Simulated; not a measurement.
# Ga2SiMn3Dy3, PBE: a self-consistent calculation at fixed positions

Program: an electronic-structure code (development build), plane waves with its own PAW datasets. The cell is strained, with displaced atoms. It was generated, and needn't be a real material.

## Input

Lengths are in Å, energies in eV and positions fractional. Keys for the starting density, mixing and convergence are left out.

```yaml
crystal:
  lattice:
    - [6.810996, 0.039779, -0.039464]
    - [-3.371048, 5.895317, -0.058129]
    - [-0.024093, -0.054888, 4.176678]
  atoms:
    - { symbol: Ga, position: [0.332283, 0.660675, 0.008641] }
    - { symbol: Ga, position: [0.670845, 0.340187, 0.983457] }
    - { symbol: Si, position: [0.001644, 0.008041, 0.499721] }
    - { symbol: Mn, position: [0.255305, 0.987655, 0.001552] }
    - { symbol: Mn, position: [0.73878, 0.73959, 0.013643] }
    - { symbol: Mn, position: [0.994493, 0.24969, 0.987575] }
    - { symbol: Dy, position: [0.556381, 0.996245, 0.498394] }
    - { symbol: Dy, position: [0.438435, 0.441212, 0.505395] }
    - { symbol: Dy, position: [0.004379, 0.574003, 0.495415] }
kpoints:
  mp_grid: { grid: [3, 3, 4], shift: [0.5, 0.5, 0.5] }
magnetization:
  spin_polarized: false
scf:
  occupations: { method: fermi_dirac }
  lower_state_search: "off"
hamiltonian:
  pseudopotentials: { kind: paw }
  xc: pbe
basis:
  ecutwfc: 420
```

## Result

- Free energy: -51703.3836 eV per cell, -5744.8204 eV per atom (its zero depends on the PAW datasets)
- Energy extrapolated to zero smearing: -51702.2337 eV per cell
- Valence electrons: 135
- k-points at the start of the run: 18
- Spin: not polarised

Electrons near each atom are the smooth valence density's integral over a sphere (radii in Å: Ga 1.40, Si 1.40, Mn 1.40, Dy 1.40). The spheres may overlap, only waves up to 11 Å⁻¹ are summed, and the values aren't ionic charges.

| Atom | Electrons |
|---|---|
| Ga 1 | 12.38 |
| Ga 2 | 12.33 |
| Si 3 | 3.22 |
| Mn 4 | 14.35 |
| Mn 5 | 14.38 |
| Mn 6 | 14.35 |
| Dy 7 | 18.00 |
| Dy 8 | 18.01 |
| Dy 9 | 17.98 |

Long-wave Fourier components of the smooth valence density, as its integral over the cell times exp(-iG·r), in electrons:

| h k l | d, Å | Re | Im |
|---|---|---|---|
| 1 0 0 | 5.931 | -11.4 | -0.49 |
| 0 1 0 | 5.913 | -11.3 | 2.84 |
| 1 -1 0 | 5.873 | -11.2 | -0.30 |
| 0 0 1 | 4.175 | 9.79 | 0.24 |
| 0 1 -1 | 3.454 | 6.41 | -0.03 |
| 1 0 -1 | 3.452 | 11.3 | 1.17 |
| 1 1 0 | 3.429 | -4.47 | -3.85 |
| 1 -1 1 | 3.408 | 10.5 | 0.36 |
| 2 -1 0 | 3.405 | -6.84 | 3.58 |
| 1 -1 -1 | 3.398 | 9.98 | 0.91 |
| 1 -2 0 | 3.395 | -10.2 | -1.53 |
| 1 0 1 | 3.378 | 10.6 | 1.22 |
| 0 1 1 | 3.369 | 13.4 | -1.08 |
| 2 0 0 | 2.966 | 12.3 | 0.03 |

This state isn't known to be the ground state.
